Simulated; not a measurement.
# Al9Sr5, a composed functional: a self-consistent calculation at fixed positions

Program: an electronic-structure code (development build), plane waves with its own PAW datasets. The cell is a slab in vacuum. It was generated, and needn't be a real material.

## Input

Lengths are in Å, energies in eV and positions fractional. Keys for the starting density, mixing and convergence are left out.

```yaml
crystal:
  lattice:
    - [5.891337, 0.0, 0.0]
    - [2.923561, 12.050271, 0.0]
    - [0.0, 0.0, 21.32254319]
  atoms:
    - { symbol: Al, position: [0.80893, 0.364033, 0.42436042] }
    - { symbol: Al, position: [0.716663, 0.576207, 0.60136087] }
    - { symbol: Al, position: [0.007534, 0.998874, 0.39863913] }
    - { symbol: Al, position: [0.645222, 0.169176, 0.44531659] }
    - { symbol: Al, position: [0.109647, 0.176223, 0.45031006] }
    - { symbol: Al, position: [0.434914, 0.130355, 0.56867038] }
    - { symbol: Al, position: [0.835819, 0.755246, 0.57523144] }
    - { symbol: Al, position: [0.043317, 0.80492, 0.46070579] }
    - { symbol: Al, position: [0.394853, 0.765435, 0.57143746] }
    - { symbol: Sr, position: [0.460207, 0.920239, 0.46516186] }
    - { symbol: Sr, position: [0.963055, 0.99482, 0.5659991] }
    - { symbol: Sr, position: [0.312581, 0.449252, 0.51388985] }
    - { symbol: Sr, position: [0.656766, 0.645136, 0.45170442] }
    - { symbol: Sr, position: [0.789436, 0.289279, 0.58748677] }
kpoints:
  mp_grid: { grid: [3, 2, 1], shift: [0.0, 0.0, 0.0] }
magnetization:
  spin_polarized: false
scf:
  occupations: { method: fermi_dirac }
  lower_state_search: "off"
hamiltonian:
  pseudopotentials: { kind: paw }
  xc: { exchange: { slater: 0.58, b88: 0.42 }, correlation: vwn5 }
efield:
  axis: 3
  dipole_correction: true
  amplitude: -0.172
basis:
  ecutwfc: 420
```

## Result

- Free energy: -22315.1287 eV per cell, -1593.9378 eV per atom (its zero depends on the PAW datasets)
- Energy extrapolated to zero smearing: -22314.9167 eV per cell
- Valence electrons: 77
- k-points at the start of the run: 4
- Spin: not polarised

Electrons near each atom are the smooth valence density's integral over a sphere (radii in Å: Al 1.40, Sr 1.40). The spheres may overlap, only waves up to 11 Å⁻¹ are summed, and the values aren't ionic charges.

| Atom | Electrons |
|---|---|
| Al 1 | 1.84 |
| Al 2 | 1.90 |
| Al 3 | 1.92 |
| Al 4 | 1.86 |
| Al 5 | 1.94 |
| Al 6 | 1.84 |
| Al 7 | 1.99 |
| Al 8 | 1.95 |
| Al 9 | 1.95 |
| Sr 10 | 8.15 |
| Sr 11 | 8.08 |
| Sr 12 | 7.98 |
| Sr 13 | 8.06 |
| Sr 14 | 8.03 |

Long-wave Fourier components of the smooth valence density, as its integral over the cell times exp(-iG·r), in electrons:

| h k l | d, Å | Re | Im |
|---|---|---|---|
| 0 0 1 | 21.323 | -69.4 | 4.83 |
| 0 1 0 | 12.050 | 4.95 | 0.66 |
| 0 0 2 | 10.661 | 50.0 | -7.15 |
| 0 1 1 | 10.491 | -0.65 | -1.94 |
| 0 1 -1 | 10.491 | -7.86 | -0.56 |
| 0 1 2 | 7.985 | -4.26 | 3.26 |
| 0 1 -2 | 7.985 | 9.03 | 2.18 |
| 0 0 3 | 7.107 | -26.6 | 5.94 |
| 0 1 3 | 6.122 | 8.68 | -3.96 |
| 0 1 -3 | 6.122 | -8.42 | -4.79 |
| 0 2 0 | 6.025 | 4.33 | 4.67 |
| 0 2 1 | 5.798 | -6.04 | -5.92 |
| 0 2 -1 | 5.798 | -3.24 | -3.32 |
| 1 0 0 | 5.725 | -3.23 | 9.57 |

This state isn't known to be the ground state.
